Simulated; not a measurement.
# V2Co4O8, PBE: a self-consistent calculation at fixed positions

Program: an electronic-structure code (development build), plane waves with its own PAW datasets. The cell is a known structure type with other elements put in, at an estimated volume. It was generated, and needn't be a real material.

## Input

Lengths are in Å, energies in eV and positions fractional. Keys for the starting density, mixing and convergence are left out.

```yaml
crystal:
  lattice:
    - [-2.98582376, 2.98582376, 3.85409351]
    - [2.98582376, -2.98582376, 3.85409351]
    - [2.98582376, 2.98582376, -3.85409351]
  atoms:
    - { symbol: V, position: [0.125, 0.875, 0.25], spin: 2.0 }
    - { symbol: V, position: [0.875, 0.125, 0.75], spin: 2.0 }
    - { symbol: Co, position: [0.0, 0.5, 0.5], spin: 3.0 }
    - { symbol: Co, position: [0.5, 0.5, 0.5], spin: -3.0 }
    - { symbol: Co, position: [0.5, 0.5, 0.0], spin: -3.0 }
    - { symbol: Co, position: [0.5, 0.0, 0.0], spin: -3.0 }
    - { symbol: O, position: [0.7152, 0.248, 0.4672], spin: 0.0 }
    - { symbol: O, position: [0.248, 0.2808, 0.5328], spin: 0.0 }
    - { symbol: O, position: [0.2808, 0.248, 0.0328], spin: 0.0 }
    - { symbol: O, position: [0.248, 0.7152, 0.9672], spin: 0.0 }
    - { symbol: O, position: [0.2848, 0.752, 0.5328], spin: 0.0 }
    - { symbol: O, position: [0.752, 0.2848, 0.0328], spin: 0.0 }
    - { symbol: O, position: [0.7192, 0.752, 0.9672], spin: 0.0 }
    - { symbol: O, position: [0.752, 0.7192, 0.4672], spin: 0.0 }
kpoints:
  mp_grid: { grid: [4, 4, 4], shift: [0.0, 0.0, 0.0] }
magnetization:
  spin_polarized: true
scf:
  occupations: { method: cold, width: 0.0299 }
hamiltonian:
  pseudopotentials: { kind: paw }
  xc: pbe
basis:
  ecutwfc: 420
```

## Result

- Free energy: -30867.4322 eV per cell, -2204.8166 eV per atom (its zero depends on the PAW datasets)
- Energy extrapolated to zero smearing: -30867.4320 eV per cell
- Valence electrons: 142
- k-points at the start of the run: 24
- Spin: collinear
- Total spin moment of the cell: about -6.0 μB

Electrons near each atom are the smooth valence density's integral over a sphere (radii in Å: V 1.40, Co 1.39, O 0.95). The spheres may overlap, only waves up to 11 Å⁻¹ are summed, and the values aren't ionic charges. The spin moments are the program's own, from other spheres that don't overlap.

| Atom | Electrons | Spin moment, μB |
|---|---|---|
| V 1 | 12.71 | -1.35 |
| V 2 | 12.71 | -1.35 |
| Co 3 | 17.40 | -0.59 |
| Co 4 | 17.40 | -0.59 |
| Co 5 | 17.40 | -0.59 |
| Co 6 | 17.40 | -0.59 |
| O 7 | 5.72 | 0.04 |
| O 8 | 5.72 | 0.04 |
| O 9 | 5.72 | 0.04 |
| O 10 | 5.72 | 0.04 |
| O 11 | 5.72 | 0.04 |
| O 12 | 5.72 | 0.04 |
| O 13 | 5.72 | 0.04 |
| O 14 | 5.72 | 0.04 |

Long-wave Fourier components of the smooth valence density, as its integral over the cell times exp(-iG·r), in electrons:

| h k l | d, Å | Re | Im |
|---|---|---|---|
| 0 1 0 | 4.721 | -18.8 | 0.00 |
| 0 1 -1 | 4.721 | 18.8 | 0.00 |
| 1 0 0 | 4.721 | -18.8 | 0.00 |
| 1 0 -1 | 4.721 | -18.8 | 0.00 |
| 1 -1 -1 | 2.986 | 17.9 | 0.00 |
| 1 -1 1 | 2.986 | -17.9 | 0.00 |
| 0 2 -1 | 2.847 | -15.7 | 0.00 |
| 1 1 -2 | 2.847 | -15.7 | 0.00 |
| 2 0 -1 | 2.847 | 15.7 | 0.00 |
| 1 1 0 | 2.847 | 15.7 | 0.00 |
| 2 -1 -1 | 2.523 | 29.8 | 0.00 |
| 0 1 1 | 2.523 | 29.8 | 0.00 |
| 0 1 -2 | 2.523 | -29.8 | 0.00 |
| 1 0 1 | 2.523 | -29.8 | 0.00 |

This state isn't known to be the ground state.
